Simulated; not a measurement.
# H8Al4, r2SCAN: a self-consistent calculation at fixed positions

Program: an electronic-structure code (development build), plane waves with its own PAW datasets. The cell is a known structure type with other elements put in, at an estimated volume. It was generated, and needn't be a real material.

## Input

Lengths are in Å, energies in eV and positions fractional. Keys for the starting density, mixing and convergence are left out.

```yaml
crystal:
  lattice:
    - [5.514815, 0.0, 0.0]
    - [0.0, 3.384239, 0.0]
    - [0.0, 0.0, 6.380362]
  atoms:
    - { symbol: H, position: [0.043, 0.25, 0.174] }
    - { symbol: H, position: [0.457, 0.75, 0.674] }
    - { symbol: H, position: [0.543, 0.25, 0.326] }
    - { symbol: H, position: [0.957, 0.75, 0.826] }
    - { symbol: Al, position: [0.26029, 0.25, 0.88863] }
    - { symbol: Al, position: [0.23971, 0.75, 0.38863] }
    - { symbol: Al, position: [0.76029, 0.25, 0.61137] }
    - { symbol: Al, position: [0.73971, 0.75, 0.11137] }
    - { symbol: H, position: [0.646, 0.25, 0.9135] }
    - { symbol: H, position: [0.854, 0.75, 0.4135] }
    - { symbol: H, position: [0.146, 0.25, 0.5865] }
    - { symbol: H, position: [0.354, 0.75, 0.0865] }
kpoints:
  mp_grid: { grid: [3, 5, 3], shift: [0.0, 0.0, 0.0] }
magnetization:
  spin_polarized: false
scf:
  occupations: { method: methfessel_paxton, width: 0.0293 }
  lower_state_search: "off"
hamiltonian:
  pseudopotentials: { kind: paw }
  xc: r2scan
basis:
  ecutwfc: 500
```

## Result

- Free energy: -2282.3805 eV per cell, -190.1984 eV per atom (its zero depends on the PAW datasets)
- Energy extrapolated to zero smearing: -2282.3802 eV per cell
- Valence electrons: 20
- k-points at the start of the run: 12
- Spin: not polarised

Electrons near each atom are the smooth valence density's integral over a sphere (radii in Å: H 0.66, Al 1.40). The spheres may overlap, only waves up to 11 Å⁻¹ are summed, and the values aren't ionic charges.

| Atom | Electrons |
|---|---|
| H 1 | 0.58 |
| H 2 | 0.58 |
| H 3 | 0.58 |
| H 4 | 0.58 |
| Al 5 | 1.70 |
| Al 6 | 1.70 |
| Al 7 | 1.70 |
| Al 8 | 1.70 |
| H 9 | 0.63 |
| H 10 | 0.63 |
| H 11 | 0.63 |
| H 12 | 0.63 |

Long-wave Fourier components of the smooth valence density, as its integral over the cell times exp(-iG·r), in electrons:

| h k l | d, Å | Re | Im |
|---|---|---|---|
| 1 0 1 | 4.172 | -0.45 | 0.00 |
| 1 0 -1 | 4.172 | -0.45 | 0.00 |
| 0 0 2 | 3.190 | 0.05 | 0.00 |
| 1 0 2 | 2.761 | -1.49 | 0.00 |
| 1 0 -2 | 2.761 | 1.49 | 0.00 |
| 2 0 0 | 2.757 | 0.55 | 0.00 |
| 1 1 1 | 2.628 | 0.93 | 0.00 |
| 1 1 -1 | 2.628 | 0.93 | 0.00 |
| 1 -1 1 | 2.628 | -0.93 | 0.00 |
| 1 -1 -1 | 2.628 | -0.93 | 0.00 |
| 2 0 1 | 2.531 | 0.08 | 0.00 |
| 2 0 -1 | 2.531 | -0.08 | 0.00 |
| 1 1 2 | 2.139 | -2.60 | 0.00 |
| 1 1 -2 | 2.139 | 2.60 | 0.00 |

This state isn't known to be the ground state.
